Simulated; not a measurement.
# O6Ga2In2, a composed functional: a self-consistent calculation at fixed positions

Program: an electronic-structure code (development build), plane waves with its own PAW datasets. The cell is strained, with displaced atoms. It was generated, and needn't be a real material.

## Input

Lengths are in Å, energies in eV and positions fractional. Keys for the starting density, mixing and convergence are left out.

```yaml
crystal:
  lattice:
    - [1.587374, 2.899301, -0.018308]
    - [-1.743162, 2.989245, -0.015713]
    - [-0.00944, -0.071442, 11.741555]
  atoms:
    - { symbol: O, position: [0.338552, 0.340883, 0.080945] }
    - { symbol: O, position: [0.651039, 0.670664, 0.583793] }
    - { symbol: O, position: [0.330892, 0.318332, 0.410381] }
    - { symbol: O, position: [0.67782, 0.645721, 0.908905] }
    - { symbol: O, position: [0.010217, 0.997612, 0.245577] }
    - { symbol: O, position: [0.013325, 0.960119, 0.748894] }
    - { symbol: Ga, position: [0.3141, 0.32599, 0.25289] }
    - { symbol: Ga, position: [0.671762, 0.662455, 0.750075] }
    - { symbol: In, position: [0.973002, 0.011138, 0.997153] }
    - { symbol: In, position: [0.991675, 0.998226, 0.496118] }
kpoints:
  mp_grid: { grid: [6, 6, 2], shift: [0.5, 0.5, 0.5] }
magnetization:
  spin_polarized: false
scf:
  occupations: { method: fermi_dirac, width: 0.1088 }
  lower_state_search: "off"
hamiltonian:
  pseudopotentials: { kind: paw }
  xc: { exchange: r2scan, correlation: pbesol }
basis:
  ecutwfc: 500
```

## Result

- Free energy: -22256.4580 eV per cell, -2225.6458 eV per atom (its zero depends on the PAW datasets)
- Energy extrapolated to zero smearing: -22256.4580 eV per cell
- Valence electrons: 88
- k-points at the start of the run: 36
- Spin: not polarised

Electrons near each atom are the smooth valence density's integral over a sphere (radii in Å: O 0.95, Ga 1.40, In 1.40). The spheres may overlap, only waves up to 11 Å⁻¹ are summed, and the values aren't ionic charges.

| Atom | Electrons |
|---|---|
| O 1 | 5.79 |
| O 2 | 5.79 |
| O 3 | 5.83 |
| O 4 | 5.82 |
| O 5 | 5.80 |
| O 6 | 5.82 |
| Ga 7 | 12.95 |
| Ga 8 | 13.08 |
| In 9 | 11.57 |
| In 10 | 11.53 |

Long-wave Fourier components of the smooth valence density, as the integral over the cell of the density times exp(-iG·r), in electrons:

| h k l | d, Å | Re | Im |
|---|---|---|---|
| 0 0 1 | 11.741 | -0.05 | 0.08 |
| 0 0 2 | 5.870 | -1.87 | 1.45 |
| 0 0 3 | 3.914 | 0.36 | -0.23 |
| 0 1 0 | 2.965 | 5.84 | 0.10 |
| 1 1 0 | 2.941 | 5.08 | 0.53 |
| 0 0 4 | 2.935 | 31.2 | 0.19 |
| 0 1 -1 | 2.877 | 23.4 | 0.43 |
| 0 1 1 | 2.872 | -25.1 | -1.83 |
| 1 1 -1 | 2.861 | -20.7 | -0.64 |
| 1 1 1 | 2.845 | 22.1 | 2.04 |
| 1 0 0 | 2.832 | 6.58 | 0.53 |
| 1 0 -1 | 2.757 | 23.6 | 1.95 |
| 1 0 1 | 2.748 | -22.7 | 0.39 |
| 0 1 -2 | 2.651 | 8.56 | -1.40 |

This state isn't known to be the ground state.
